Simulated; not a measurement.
# Li2Pt4, r2SCAN: a self-consistent calculation at fixed positions

Program: an electronic-structure code (development build), plane waves with its own PAW datasets. The cell is a known structure type with other elements put in, then strained and with its atoms displaced. It was generated, and needn't be a real material.

## Input

Lengths are in Å, energies in eV and positions fractional. Keys for the starting density, mixing and convergence are left out.

```yaml
crystal:
  lattice:
    - [-0.187643, 3.507802, 3.439636]
    - [3.258877, -0.021956, 3.273949]
    - [3.401772, 3.48501, -0.164851]
  atoms:
    - { symbol: Li, position: [0.989689, 0.995186, 0.006936] }
    - { symbol: Li, position: [0.265197, 0.246937, 0.259629] }
    - { symbol: Pt, position: [0.605607, 0.636527, 0.653061] }
    - { symbol: Pt, position: [0.129604, 0.606996, 0.625631] }
    - { symbol: Pt, position: [0.632876, 0.634761, 0.119699] }
    - { symbol: Pt, position: [0.645851, 0.110069, 0.618627] }
kpoints:
  mp_grid: { grid: [4, 5, 5], shift: [0.5, 0.0, 0.5] }
magnetization:
  spin_polarized: false
scf:
  occupations: { method: fermi_dirac, width: 0.0126 }
  lower_state_search: "off"
hamiltonian:
  pseudopotentials: { kind: paw }
  xc: r2scan
basis:
  ecutwfc: 500
```

## Result

- Free energy: -50557.1728 eV per cell, -8426.1955 eV per atom (its zero depends on the PAW datasets)
- Energy extrapolated to zero smearing: -50557.1722 eV per cell
- Valence electrons: 78
- k-points at the start of the run: 50
- Spin: not polarised

Electrons near each atom are the smooth valence density's integral over a sphere (radii in Å: Li 1.40, Pt 1.40). The spheres may overlap, only waves up to 11 Å⁻¹ are summed, and the values aren't ionic charges.

| Atom | Electrons |
|---|---|
| Li 1 | 2.90 |
| Li 2 | 2.90 |
| Pt 3 | 18.00 |
| Pt 4 | 17.60 |
| Pt 5 | 17.69 |
| Pt 6 | 17.96 |

Long-wave Fourier components of the smooth valence density, as its integral over the cell times exp(-iG·r), in electrons:

| h k l | d, Å | Re | Im |
|---|---|---|---|
| 1 0 0 | 4.136 | -16.8 | 17.3 |
| 0 0 1 | 4.100 | -15.3 | 18.4 |
| 0 1 0 | 3.874 | -15.3 | 17.5 |
| 1 1 1 | 3.842 | -14.9 | -17.5 |
| 1 0 1 | 3.507 | -1.17 | 0.49 |
| 1 1 0 | 3.427 | -1.32 | 0.38 |
| 0 1 1 | 3.412 | -2.93 | 0.40 |
| 1 0 -1 | 2.543 | 2.71 | 2.25 |
| 1 -1 0 | 2.462 | 3.30 | 4.87 |
| 0 1 -1 | 2.452 | 3.09 | 2.51 |
| 2 1 1 | 2.450 | 2.96 | -2.77 |
| 1 1 2 | 2.430 | 3.47 | 3.67 |
| 1 2 1 | 2.310 | 2.95 | 1.19 |
| 2 0 1 | 2.132 | 12.7 | 10.8 |

This state isn't known to be the ground state.
